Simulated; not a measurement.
# Fe4B2, r2SCAN: a self-consistent calculation at fixed positions

Program: an electronic-structure code (development build), plane waves with its own PAW datasets. The cell matches entry 1010474 of the Crystallography Open Database, at 0.984 times its volume per atom.

## Input

Lengths are in Å, energies in eV and positions fractional. Keys for the starting density, mixing and convergence are left out.

```yaml
crystal:
  lattice:
    - [-2.536169, 2.536169, 2.108915]
    - [2.536169, -2.536169, 2.108915]
    - [2.536169, 2.536169, -2.108915]
  atoms:
    - { symbol: Fe, position: [0.417, 0.417, 0.334] }
    - { symbol: Fe, position: [0.583, 0.917, 0.0] }
    - { symbol: Fe, position: [0.083, 0.083, 0.666] }
    - { symbol: Fe, position: [0.917, 0.583, 0.0] }
    - { symbol: B, position: [0.0, 0.5, 0.5] }
    - { symbol: B, position: [0.5, 0.0, 0.5] }
kpoints:
  mp_grid: { grid: [6, 6, 5], shift: [0.0, 0.0, 0.0] }
magnetization:
  spin_polarized: false
scf:
  occupations: { method: fermi_dirac, width: 0.0164 }
  lower_state_search: "off"
hamiltonian:
  pseudopotentials: { kind: paw }
  xc: r2scan
basis:
  ecutwfc: 500
```

## Result

- Free energy: -18255.3778 eV per cell, -3042.5630 eV per atom (its zero depends on the PAW datasets)
- Energy extrapolated to zero smearing: -18255.3731 eV per cell
- Valence electrons: 70
- k-points at the start of the run: 55
- Spin: not polarised

Electrons near each atom are the smooth valence density's integral over a sphere (radii in Å: Fe 1.40, B 1.15). The spheres may overlap, only waves up to 11 Å⁻¹ are summed, and the values aren't ionic charges.

| Atom | Electrons |
|---|---|
| Fe 1 | 16.41 |
| Fe 2 | 16.41 |
| Fe 3 | 16.41 |
| Fe 4 | 16.41 |
| B 5 | 3.18 |
| B 6 | 3.18 |

Long-wave Fourier components of the smooth valence density, as its integral over the cell times exp(-iG·r), in electrons:

| h k l | d, Å | Re | Im |
|---|---|---|---|
| 0 0 1 | 3.587 | 9.01 | 0.00 |
| 1 -1 0 | 3.587 | 9.01 | 0.00 |
| 1 -1 1 | 2.536 | -18.8 | 0.00 |
| 1 -1 -1 | 2.536 | -18.8 | 0.00 |
| 1 1 -1 | 2.109 | -33.9 | 0.00 |
| 0 1 1 | 1.998 | 0.00 | 25.0 |
| 0 1 -2 | 1.998 | 0.00 | 25.0 |
| 1 0 1 | 1.998 | 0.00 | 25.0 |
| 1 0 -2 | 1.998 | 0.00 | 25.0 |
| 1 -2 0 | 1.998 | 0.00 | 25.0 |
| 1 -2 1 | 1.998 | 0.00 | 25.0 |
| 2 -1 0 | 1.998 | 0.00 | -25.0 |
| 2 -1 -1 | 1.998 | 0.00 | -25.0 |
| 0 2 -1 | 1.818 | -8.10 | 0.00 |

This state isn't known to be the ground state.
